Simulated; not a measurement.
# Ag4Er2, PBE: a self-consistent calculation at fixed positions

Program: an electronic-structure code (development build), plane waves with its own PAW datasets. The cell is a known structure type with other elements put in, then strained and with its atoms displaced. It was generated, and needn't be a real material.

## Input

Lengths are in Å, energies in eV and positions fractional. Keys for the starting density, mixing and convergence are left out.

```yaml
crystal:
  lattice:
    - [-0.000378, 3.850789, 3.84426]
    - [3.842536, -0.002167, 3.846049]
    - [3.828453, 3.838495, 0.011916]
  atoms:
    - { symbol: Ag, position: [0.639808, 0.661324, 0.637412] }
    - { symbol: Ag, position: [0.088711, 0.651589, 0.649879] }
    - { symbol: Ag, position: [0.619627, 0.601979, 0.15972] }
    - { symbol: Ag, position: [0.624618, 0.152243, 0.58595] }
    - { symbol: Er, position: [0.988308, 0.009053, 0.970127] }
    - { symbol: Er, position: [0.266821, 0.214876, 0.278435] }
kpoints:
  mp_grid: { grid: [4, 4, 4], shift: [0.0, 0.0, 0.5] }
magnetization:
  spin_polarized: false
scf:
  occupations: { method: fermi_dirac }
  lower_state_search: "off"
hamiltonian:
  pseudopotentials: { kind: paw }
  xc: pbe
basis:
  ecutwfc: 420
```

## Result

- Free energy: -54534.1457 eV per cell, -9089.0243 eV per atom (its zero depends on the PAW datasets)
- Energy extrapolated to zero smearing: -54533.5961 eV per cell
- Valence electrons: 120
- k-points at the start of the run: 32
- Spin: not polarised

Electrons near each atom are the smooth valence density's integral over a sphere (radii in Å: Ag 1.40, Er 1.40). The spheres may overlap, only waves up to 11 Å⁻¹ are summed, and the values aren't ionic charges.

| Atom | Electrons |
|---|---|
| Ag 1 | 18.41 |
| Ag 2 | 18.37 |
| Ag 3 | 18.40 |
| Ag 4 | 18.44 |
| Er 5 | 20.11 |
| Er 6 | 20.11 |

Long-wave Fourier components of the smooth valence density, as its integral over the cell times exp(-iG·r), in electrons:

| h k l | d, Å | Re | Im |
|---|---|---|---|
| 0 1 0 | 4.441 | 0.78 | 4.21 |
| 1 0 0 | 4.438 | -3.36 | 9.08 |
| 1 1 1 | 4.438 | -0.68 | -5.18 |
| 0 0 1 | 4.420 | -10.1 | 5.18 |
| 1 0 1 | 3.846 | 2.87 | 9.41 |
| 1 1 0 | 3.839 | -0.34 | -0.91 |
| 0 1 1 | 3.836 | -9.23 | 2.84 |
| 1 -1 0 | 2.721 | 27.3 | -8.81 |
| 2 1 1 | 2.721 | 28.0 | 6.27 |
| 1 2 1 | 2.718 | 28.7 | 10.2 |
| 0 1 -1 | 2.713 | 27.3 | 0.71 |
| 1 1 2 | 2.711 | 26.4 | 11.0 |
| 1 0 -1 | 2.709 | 27.8 | -10.8 |
| 2 0 1 | 2.321 | 26.3 | 31.5 |

This state isn't known to be the ground state.
